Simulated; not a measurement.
# AlNi2Hf, PBE0: a self-consistent calculation at fixed positions

Program: an electronic-structure code (development build), plane waves with its own PAW datasets. The cell is a known structure type with other elements put in, at an estimated volume. It was generated, and needn't be a real material.

## Input

Lengths are in Å, energies in eV and positions fractional. Keys for the starting density, mixing and convergence are left out.

```yaml
crystal:
  lattice:
    - [0.0, 2.937491, 2.937491]
    - [2.937491, 0.0, 2.937491]
    - [2.937491, 2.937491, 0.0]
  atoms:
    - { symbol: Al, position: [0.0, 0.0, 0.0] }
    - { symbol: Ni, position: [0.25, 0.25, 0.25] }
    - { symbol: Ni, position: [0.75, 0.75, 0.75] }
    - { symbol: Hf, position: [0.5, 0.5, 0.5] }
kpoints:
  mp_grid: { grid: [3, 3, 3], shift: [0, 0, 0] }
magnetization:
  spin_polarized: false
scf:
  occupations: { method: fermi_dirac, width: 0.0229 }
hamiltonian:
  pseudopotentials: { kind: paw }
  xc: pbe0
basis:
  ecutwfc: 420
```

## Result

The hybrid ran on the mesh above. Its free energy and density were then corrected to a 5×5×5 mesh, by adding the change that a PBE run showed between the two meshes.

- Free energy: -27934.9581 eV per cell, -6983.7395 eV per atom (its zero depends on the PAW datasets)
- Valence electrons: 65
- k-points at the start of the run: 4
- Spin: not polarised

Electrons near each atom are the smooth valence density's integral over a sphere (radii in Å: Al 1.40, Ni 1.38, Hf 1.40). The spheres may overlap, only waves up to 11 Å⁻¹ are summed, and the values aren't ionic charges.

| Atom | Electrons |
|---|---|
| Al 1 | 2.72 |
| Ni 2 | 18.26 |
| Ni 3 | 18.26 |
| Hf 4 | 24.48 |

Long-wave Fourier components of the smooth valence density, as its integral over the cell times exp(-iG·r), in electrons:

| h k l | d, Å | Re | Im |
|---|---|---|---|
| 0 0 1 | 3.392 | -17.9 | 0.00 |
| 0 1 0 | 3.392 | -17.9 | 0.00 |
| 1 0 0 | 3.392 | -17.9 | 0.00 |
| 1 1 1 | 3.392 | -17.9 | 0.00 |
| 0 1 1 | 2.938 | -9.53 | 0.00 |
| 1 0 1 | 2.938 | -9.53 | 0.00 |
| 1 1 0 | 2.938 | -9.53 | 0.00 |
| 0 1 -1 | 2.077 | 34.2 | 0.00 |
| 1 0 -1 | 2.077 | 34.2 | 0.00 |
| 1 1 2 | 2.077 | 34.2 | 0.00 |
| 1 -1 0 | 2.077 | 34.2 | 0.00 |
| 1 2 1 | 2.077 | 34.2 | 0.00 |
| 2 1 1 | 2.077 | 34.2 | 0.00 |
| 0 1 2 | 1.771 | -10.5 | 0.00 |

This state isn't known to be the ground state.
